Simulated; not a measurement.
# Rb2Pa2F12, PBE: a self-consistent calculation at fixed positions

Program: an electronic-structure code (development build), plane waves with its own PAW datasets. The cell is strained, with displaced atoms. It was generated, and needn't be a real material.

## Input

Lengths are in Å, energies in eV and positions fractional. Keys for the starting density, mixing and convergence are left out.

```yaml
crystal:
  lattice:
    - [4.069273, 6.099961, 0.182185]
    - [3.834853, -5.943064, 0.006386]
    - [-0.137318, -0.085682, -5.891427]
  atoms:
    - { symbol: Rb, position: [0.245859, 0.750864, 0.535153] }
    - { symbol: Rb, position: [0.747738, 0.2566, 0.456955] }
    - { symbol: Pa, position: [0.500471, 0.993494, 0.005903] }
    - { symbol: Pa, position: [0.002692, 0.502852, 6.2e-05] }
    - { symbol: F, position: [0.432971, 0.569539, 0.85659] }
    - { symbol: F, position: [0.067851, 0.927524, 0.855101] }
    - { symbol: F, position: [0.574778, 0.437186, 0.14068] }
    - { symbol: F, position: [0.929213, 0.072603, 0.146783] }
    - { symbol: F, position: [0.692907, 0.93302, 0.733347] }
    - { symbol: F, position: [0.811096, 0.579082, 0.747736] }
    - { symbol: F, position: [0.933465, 0.689968, 0.243308] }
    - { symbol: F, position: [0.575075, 0.807605, 0.249125] }
    - { symbol: F, position: [0.309334, 0.074532, 0.246923] }
    - { symbol: F, position: [0.184718, 0.427422, 0.249777] }
    - { symbol: F, position: [0.084075, 0.313708, 0.745147] }
    - { symbol: F, position: [0.432078, 0.194717, 0.747822] }
kpoints:
  mp_grid: { grid: [3, 3, 3], shift: [0.5, 0.0, 0.0] }
magnetization:
  spin_polarized: false
scf:
  occupations: { method: fermi_dirac }
  lower_state_search: "off"
hamiltonian:
  pseudopotentials: { kind: paw }
  xc: pbe
basis:
  ecutwfc: 420
```

## Result

- Free energy: -43537.5917 eV per cell, -2721.0995 eV per atom (its zero depends on the PAW datasets)
- Energy extrapolated to zero smearing: -43537.5251 eV per cell
- Valence electrons: 128
- k-points at the start of the run: 14
- Spin: not polarised

Electrons near each atom are the smooth valence density's integral over a sphere (radii in Å: Rb 1.40, Pa 1.40, F 0.96). The spheres may overlap, only waves up to 11 Å⁻¹ are summed, and the values aren't ionic charges.

| Atom | Electrons |
|---|---|
| Rb 1 | 7.51 |
| Rb 2 | 7.51 |
| Pa 3 | 9.54 |
| Pa 4 | 9.62 |
| F 5 | 6.52 |
| F 6 | 6.52 |
| F 7 | 6.53 |
| F 8 | 6.53 |
| F 9 | 6.60 |
| F 10 | 6.62 |
| F 11 | 6.64 |
| F 12 | 6.64 |
| F 13 | 6.61 |
| F 14 | 6.64 |
| F 15 | 6.61 |
| F 16 | 6.61 |

Long-wave Fourier components of the smooth valence density, as the integral over the cell of the density times exp(-iG·r), in electrons:

| h k l | d, Å | Re | Im |
|---|---|---|---|
| 1 0 0 | 6.719 | 0.38 | 0.00 |
| 0 1 0 | 6.487 | -0.66 | 0.78 |
| 1 -1 0 | 6.016 | -10.8 | -0.18 |
| 0 0 1 | 5.885 | 20.8 | -0.61 |
| 1 0 -1 | 4.553 | 0.72 | -0.04 |
| 0 1 -1 | 4.410 | -1.48 | 0.89 |
| 1 0 1 | 4.311 | -0.66 | -0.70 |
| 0 1 1 | 4.309 | 0.27 | 0.47 |
| 1 -1 -1 | 4.266 | 6.48 | -1.54 |
| 1 -1 1 | 4.150 | 7.09 | 0.91 |
| 1 1 0 | 3.947 | -14.2 | 0.73 |
| 2 -1 0 | 3.632 | -0.23 | 0.03 |
| 1 -2 0 | 3.522 | -0.64 | 0.80 |
| 2 0 0 | 3.360 | 13.7 | -1.98 |

This state isn't known to be the ground state.
